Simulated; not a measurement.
# Pb2Ho2, r2SCAN +U: a self-consistent calculation at fixed positions

Program: an electronic-structure code (development build), plane waves with its own PAW datasets. The cell is a known structure type with other elements put in, at an estimated volume. It was generated, and needn't be a real material.

## Input

Lengths are in Å, energies in eV and positions fractional. Keys for the starting density, mixing and convergence are left out.

```yaml
crystal:
  lattice:
    - [0.0, 2.92898086, 2.92898086]
    - [2.92898086, 0.0, 2.92898086]
    - [5.85796172, 5.85796172, 0.0]
  atoms:
    - { symbol: Pb, position: [0.0, 0.0, 0.0], spin: 0.0 }
    - { symbol: Pb, position: [0.0, 0.0, 0.5], spin: 0.0 }
    - { symbol: Ho, position: [0.5, 0.5, 0.25], spin: 4.0 }
    - { symbol: Ho, position: [0.5, 0.5, 0.75], spin: -4.0 }
kpoints:
  mp_grid: { grid: [5, 5, 3], shift: [0.0, 0.0, 0.0] }
magnetization:
  spin_polarized: true
scf:
  occupations: { method: fermi_dirac, width: 0.0522 }
hamiltonian:
  pseudopotentials: { kind: paw }
  xc: r2scan
  hubbard:
    projectors: all-electron-ortho-atomic
    sites: [{ species: Ho, l: f, u_eff: 5.32 }]
basis:
  ecutwfc: 500
```

## Result

- Free energy: -46506.2984 eV per cell, -11626.5746 eV per atom (its zero depends on the PAW datasets)
- Energy extrapolated to zero smearing: -46506.2858 eV per cell
- Valence electrons: 70
- k-points at the start of the run: 24
- Spin: collinear
- Total spin moment of the cell: about 0.0 μB

Electrons near each atom are the smooth valence density's integral over a sphere (radii in Å: Pb 1.40, Ho 1.40). The spheres may overlap, only waves up to 11 Å⁻¹ are summed, and the values aren't ionic charges. The spin moments are the program's own, from other spheres that don't overlap.

| Atom | Electrons | Spin moment, μB |
|---|---|---|
| Pb 1 | 12.45 | 0.00 |
| Pb 2 | 12.45 | 0.00 |
| Ho 3 | 18.93 | 4.11 |
| Ho 4 | 18.93 | -4.11 |

Long-wave Fourier components of the smooth valence density, as its integral over the cell times exp(-iG·r), in electrons:

| h k l | d, Å | Re | Im |
|---|---|---|---|
| 0 0 2 | 3.382 | -12.0 | 0.00 |
| 0 1 0 | 3.382 | -12.0 | 0.00 |
| 1 0 0 | 3.382 | -12.0 | 0.00 |
| 1 1 2 | 3.382 | -12.0 | 0.00 |
| 0 1 2 | 2.929 | 40.9 | 0.00 |
| 1 0 2 | 2.929 | 40.9 | 0.00 |
| 1 1 0 | 2.929 | 40.9 | 0.00 |
| 1 2 2 | 2.071 | 28.2 | 0.00 |
| 2 1 2 | 2.071 | 28.2 | 0.00 |
| 0 1 -2 | 2.071 | 28.2 | 0.00 |
| 1 0 -2 | 2.071 | 28.2 | 0.00 |
| 1 1 4 | 2.071 | 28.2 | 0.00 |
| 1 -1 0 | 2.071 | 28.2 | 0.00 |
| 0 1 4 | 1.766 | -9.12 | 0.00 |

This state isn't known to be the ground state. An open f shell has many self-consistent states, and a run often ends in a higher one.
